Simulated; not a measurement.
# Bi2ZnSnSe4, PBE: a self-consistent calculation at fixed positions

Program: an electronic-structure code (development build), plane waves with its own PAW datasets. The cell is a known structure type with other elements put in, at an estimated volume. It was generated, and needn't be a real material.

## Input

Lengths are in Å, energies in eV and positions fractional. Keys for the starting density, mixing and convergence are left out.

```yaml
crystal:
  lattice:
    - [0.0, 6.037066, 0.0]
    - [6.037066, 0.0, 0.0]
    - [3.018533, 3.018533, -6.026623]
  atoms:
    - { symbol: Bi, position: [0.0, 0.0, 0.0] }
    - { symbol: Bi, position: [0.75, 0.25, 0.5] }
    - { symbol: Zn, position: [0.25, 0.75, 0.5] }
    - { symbol: Sn, position: [0.5, 0.5, 0.0] }
    - { symbol: Se, position: [0.37161, 0.88441, 0.74358] }
    - { symbol: Se, position: [0.11559, 0.11519, 0.25642] }
    - { symbol: Se, position: [0.88481, 0.37201, 0.74358] }
    - { symbol: Se, position: [0.62799, 0.62839, 0.25642] }
kpoints:
  mp_grid: { grid: [4, 4, 3], shift: [0.0, 0.0, 0.5] }
magnetization:
  spin_polarized: false
scf:
  occupations: { method: gaussian, width: 0.0573 }
  lower_state_search: "off"
hamiltonian:
  pseudopotentials: { kind: paw }
  xc: pbe
basis:
  ecutwfc: 420
```

## Result

- Free energy: -56009.8196 eV per cell, -7001.2274 eV per atom (its zero depends on the PAW datasets)
- Energy extrapolated to zero smearing: -56009.8146 eV per cell
- Valence electrons: 120
- k-points at the start of the run: 26
- Spin: not polarised

Electrons near each atom are the smooth valence density's integral over a sphere (radii in Å: Bi 1.40, Zn 1.40, Sn 1.40, Se 1.40). The spheres may overlap, only waves up to 11 Å⁻¹ are summed, and the values aren't ionic charges.

| Atom | Electrons |
|---|---|
| Bi 1 | 13.02 |
| Bi 2 | 13.02 |
| Zn 3 | 11.12 |
| Sn 4 | 12.28 |
| Se 5 | 15.21 |
| Se 6 | 15.21 |
| Se 7 | 15.21 |
| Se 8 | 15.21 |

Long-wave Fourier components of the smooth valence density, as its integral over the cell times exp(-iG·r), in electrons:

| h k l | d, Å | Re | Im |
|---|---|---|---|
| 0 0 1 | 6.027 | -1.23 | -0.01 |
| 0 1 0 | 5.398 | 2.00 | -1.33 |
| 0 1 1 | 5.398 | 1.99 | 1.33 |
| 1 0 0 | 5.398 | 1.99 | 1.33 |
| 1 0 1 | 5.398 | 2.00 | -1.33 |
| 1 1 1 | 4.269 | 0.66 | 0.00 |
| 1 -1 0 | 4.269 | 0.65 | 0.00 |
| 1 1 0 | 3.483 | 36.3 | -47.4 |
| 1 1 2 | 3.483 | 36.3 | 47.5 |
| 1 -1 1 | 3.483 | 36.3 | -47.4 |
| 1 -1 -1 | 3.483 | 36.3 | 47.4 |
| 0 1 -1 | 3.345 | -1.52 | -0.06 |
| 1 0 -1 | 3.345 | -1.53 | 0.06 |
| 0 1 2 | 3.345 | -1.53 | 0.07 |

This state isn't known to be the ground state.
